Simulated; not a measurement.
# In2Ni4, a composed functional: a self-consistent calculation at fixed positions

Program: an electronic-structure code (development build), plane waves with its own PAW datasets. The cell is a known structure type with other elements put in, then strained and with its atoms displaced. It was generated, and needn't be a real material.

## Input

Lengths are in Å, energies in eV and positions fractional. Keys for the starting density, mixing and convergence are left out.

```yaml
crystal:
  lattice:
    - [5.267371, 0.017304, 0.012551]
    - [0.019713, 6.093911, 0.047366]
    - [0.006864, 0.022739, 2.858752]
  atoms:
    - { symbol: In, position: [0.007625, 0.015684, 0.969493] }
    - { symbol: In, position: [0.477558, 0.516747, 0.526906] }
    - { symbol: Ni, position: [0.189, 0.390024, 0.010476] }
    - { symbol: Ni, position: [0.816036, 0.632427, 0.003177] }
    - { symbol: Ni, position: [0.657057, 0.132309, 0.5242] }
    - { symbol: Ni, position: [0.329736, 0.873536, 0.502356] }
kpoints:
  mp_grid: { grid: [2, 2, 5], shift: [0, 0, 0] }
magnetization:
  spin_polarized: false
scf:
  occupations: { method: fermi_dirac }
hamiltonian:
  pseudopotentials: { kind: paw }
  xc: { exchange: pbe, correlation: pbe, exx: { coeff: 0.212 } }
basis:
  ecutwfc: 420
```

## Result

The hybrid ran on the mesh above. Its free energy and density were then corrected to a 4×3×6 mesh, by adding the change that a PBE run showed between the two meshes.

- Free energy: -34548.7305 eV per cell, -5758.1218 eV per atom (its zero depends on the PAW datasets)
- Valence electrons: 98
- k-points at the start of the run: 12
- Spin: not polarised

Electrons near each atom are the smooth valence density's integral over a sphere (radii in Å: In 1.40, Ni 1.38). The spheres may overlap, only waves up to 11 Å⁻¹ are summed, and the values aren't ionic charges.

| Atom | Electrons |
|---|---|
| In 1 | 11.94 |
| In 2 | 12.21 |
| Ni 3 | 17.91 |
| Ni 4 | 17.61 |
| Ni 5 | 17.63 |
| Ni 6 | 17.82 |

Long-wave Fourier components of the smooth valence density, as the integral over the cell of the density times exp(-iG·r), in electrons:

| h k l | d, Å | Re | Im |
|---|---|---|---|
| 0 1 0 | 6.093 | -1.16 | 1.36 |
| 1 0 0 | 5.267 | -4.08 | -2.90 |
| 1 1 0 | 3.998 | -1.27 | 1.59 |
| 1 -1 0 | 3.972 | -0.72 | 1.55 |
| 0 2 0 | 3.047 | 14.8 | -3.21 |
| 0 0 1 | 2.858 | 0.10 | 3.70 |
| 1 2 0 | 2.645 | 46.2 | -4.83 |
| 2 0 0 | 2.634 | -16.9 | 0.81 |
| 1 -2 0 | 2.630 | -43.6 | -5.84 |
| 0 1 1 | 2.604 | -21.8 | 2.58 |
| 0 1 -1 | 2.572 | -23.6 | -2.18 |
| 1 0 1 | 2.517 | 32.9 | -0.28 |
| 1 0 -1 | 2.507 | 36.3 | 2.46 |
| 2 1 0 | 2.423 | -22.9 | -3.79 |

This state isn't known to be the ground state. Spin polarisation was switched off, and a magnetic state may lie much lower.
